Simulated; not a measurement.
# Cr2Hg2O8, PBE: a self-consistent calculation at fixed positions

Program: an electronic-structure code (development build), plane waves with its own PAW datasets. The cell is a known structure type with other elements put in, at an estimated volume. It was generated, and needn't be a real material.

## Input

Lengths are in Å, energies in eV and positions fractional. Keys for the starting density, mixing and convergence are left out.

```yaml
crystal:
  lattice:
    - [0.0, 5.933514, 0.0]
    - [5.619068, -2.966757, 0.0]
    - [2.002117, 0.0, -4.670842]
  atoms:
    - { symbol: Cr, position: [0.1868, 0.0, 0.75] }
    - { symbol: Cr, position: [0.8132, 0.0, 0.25] }
    - { symbol: Hg, position: [0.5, 0.5, 0.0] }
    - { symbol: Hg, position: [0.0, 0.5, 0.5] }
    - { symbol: O, position: [0.1884, 0.1932, 0.9709] }
    - { symbol: O, position: [0.9952, 0.8068, 0.5291] }
    - { symbol: O, position: [0.8116, 0.8068, 0.0291] }
    - { symbol: O, position: [0.0048, 0.1932, 0.4709] }
    - { symbol: O, position: [0.4811, 0.2302, 0.5277] }
    - { symbol: O, position: [0.2509, 0.7698, 0.9723] }
    - { symbol: O, position: [0.5189, 0.7698, 0.4723] }
    - { symbol: O, position: [0.7491, 0.2302, 0.0277] }
kpoints:
  mp_grid: { grid: [4, 4, 4], shift: [0.0, 0.0, 0.5] }
magnetization:
  spin_polarized: false
scf:
  occupations: { method: fermi_dirac }
  lower_state_search: "off"
hamiltonian:
  pseudopotentials: { kind: paw }
  xc: pbe
basis:
  ecutwfc: 420
```

## Result

- Free energy: -38915.1163 eV per cell, -3242.9264 eV per atom (its zero depends on the PAW datasets)
- Energy extrapolated to zero smearing: -38915.1108 eV per cell
- Valence electrons: 116
- k-points at the start of the run: 20
- Spin: not polarised

Electrons near each atom are the smooth valence density's integral over a sphere (radii in Å: Cr 1.40, Hg 1.40, O 0.95). The spheres may overlap, only waves up to 11 Å⁻¹ are summed, and the values aren't ionic charges.

| Atom | Electrons |
|---|---|
| Cr 1 | 14.96 |
| Cr 2 | 14.96 |
| Hg 3 | 18.64 |
| Hg 4 | 18.64 |
| O 5 | 5.63 |
| O 6 | 5.63 |
| O 7 | 5.63 |
| O 8 | 5.63 |
| O 9 | 5.54 |
| O 10 | 5.54 |
| O 11 | 5.54 |
| O 12 | 5.54 |

Long-wave Fourier components of the smooth valence density, as its integral over the cell times exp(-iG·r), in electrons:

| h k l | d, Å | Re | Im |
|---|---|---|---|
| 0 1 0 | 5.165 | 0.51 | 0.00 |
| 1 0 0 | 5.145 | 13.2 | 0.00 |
| 1 -1 0 | 5.145 | 13.2 | 0.00 |
| 1 0 1 | 3.855 | -2.91 | 0.00 |
| 1 -1 -1 | 3.855 | 2.91 | 0.00 |
| 1 0 -1 | 3.163 | -43.2 | 0.00 |
| 1 -1 1 | 3.163 | 43.2 | 0.00 |
| 1 1 1 | 3.021 | 41.8 | 0.00 |
| 1 -2 -1 | 3.021 | -41.8 | 0.00 |
| 1 1 0 | 2.978 | 9.84 | 0.00 |
| 1 -2 0 | 2.978 | 9.84 | 0.00 |
| 2 -1 0 | 2.967 | -32.3 | 0.00 |
| 0 2 0 | 2.582 | 11.1 | 0.00 |
| 2 0 0 | 2.572 | 12.1 | 0.00 |

This state isn't known to be the ground state.
